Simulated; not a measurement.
# OsV, PBE +U: a self-consistent calculation at fixed positions

Program: an electronic-structure code (development build), plane waves with its own PAW datasets. The cell is a known structure type with other elements put in, then strained and with its atoms displaced. It was generated, and needn't be a real material.

## Input

Lengths are in Å, energies in eV and positions fractional. Keys for the starting density, mixing and convergence are left out.

```yaml
crystal:
  lattice:
    - [2.715715, 0.014804, -9.5e-05]
    - [0.014804, 2.738293, 0.000746]
    - [-0.000125, 0.000975, 3.559329]
  atoms:
    - { symbol: Os, position: [0.017321, 0.991691, 0.017442] }
    - { symbol: V, position: [0.499543, 0.469529, 0.491258] }
kpoints:
  mp_grid: { grid: [7, 7, 5], shift: [0.0, 0.0, 0.5] }
magnetization:
  spin_polarized: true
  magnetic_field: 167.27
scf:
  occupations: { method: fermi_dirac, width: 0.0556 }
hamiltonian:
  pseudopotentials: { kind: paw }
  xc: pbe
  hubbard:
    projectors: all-electron-ortho-atomic
    sites:
      - { species: Os, l: d, u_eff: 0.9 }
      - { species: V, l: d, u_eff: 2.45 }
basis:
  ecutwfc: 420
```

## Result

- Free energy: -14293.3929 eV per cell, -7146.6965 eV per atom (its zero depends on the PAW datasets)
- Energy extrapolated to zero smearing: -14293.3863 eV per cell
- Valence electrons: 29
- k-points at the start of the run: 123
- Spin: collinear
- Total spin moment of the cell: about 0.9 μB

Electrons near each atom are the smooth valence density's integral over a sphere (radii in Å: Os 1.40, V 1.40). The spheres may overlap, only waves up to 11 Å⁻¹ are summed, and the values aren't ionic charges. The spin moments are the program's own, from other spheres that don't overlap.

| Atom | Electrons | Spin moment, μB |
|---|---|---|
| Os 1 | 15.26 | -0.26 |
| V 2 | 12.78 | 1.01 |

Long-wave Fourier components of the smooth valence density, as its integral over the cell times exp(-iG·r), in electrons:

| h k l | d, Å | Re | Im |
|---|---|---|---|
| 0 0 1 | 3.559 | 1.23 | -1.70 |
| 0 1 0 | 2.738 | 0.59 | -1.07 |
| 1 0 0 | 2.716 | 0.39 | -0.92 |
| 0 1 1 | 2.171 | 11.9 | 1.18 |
| 0 1 -1 | 2.170 | 11.9 | 1.79 |
| 1 0 -1 | 2.159 | 12.0 | -0.31 |
| 1 0 1 | 2.159 | 11.8 | -0.90 |
| 1 1 0 | 1.939 | 10.1 | 0.78 |
| 1 -1 0 | 1.918 | 9.89 | -1.76 |
| 0 0 2 | 1.780 | 8.61 | -0.32 |
| 1 1 1 | 1.703 | -0.90 | -1.72 |
| 1 1 -1 | 1.702 | -0.95 | -0.44 |
| 1 -1 -1 | 1.689 | -0.88 | 0.91 |
| 1 -1 1 | 1.688 | -1.09 | -0.33 |

This state isn't known to be the ground state.
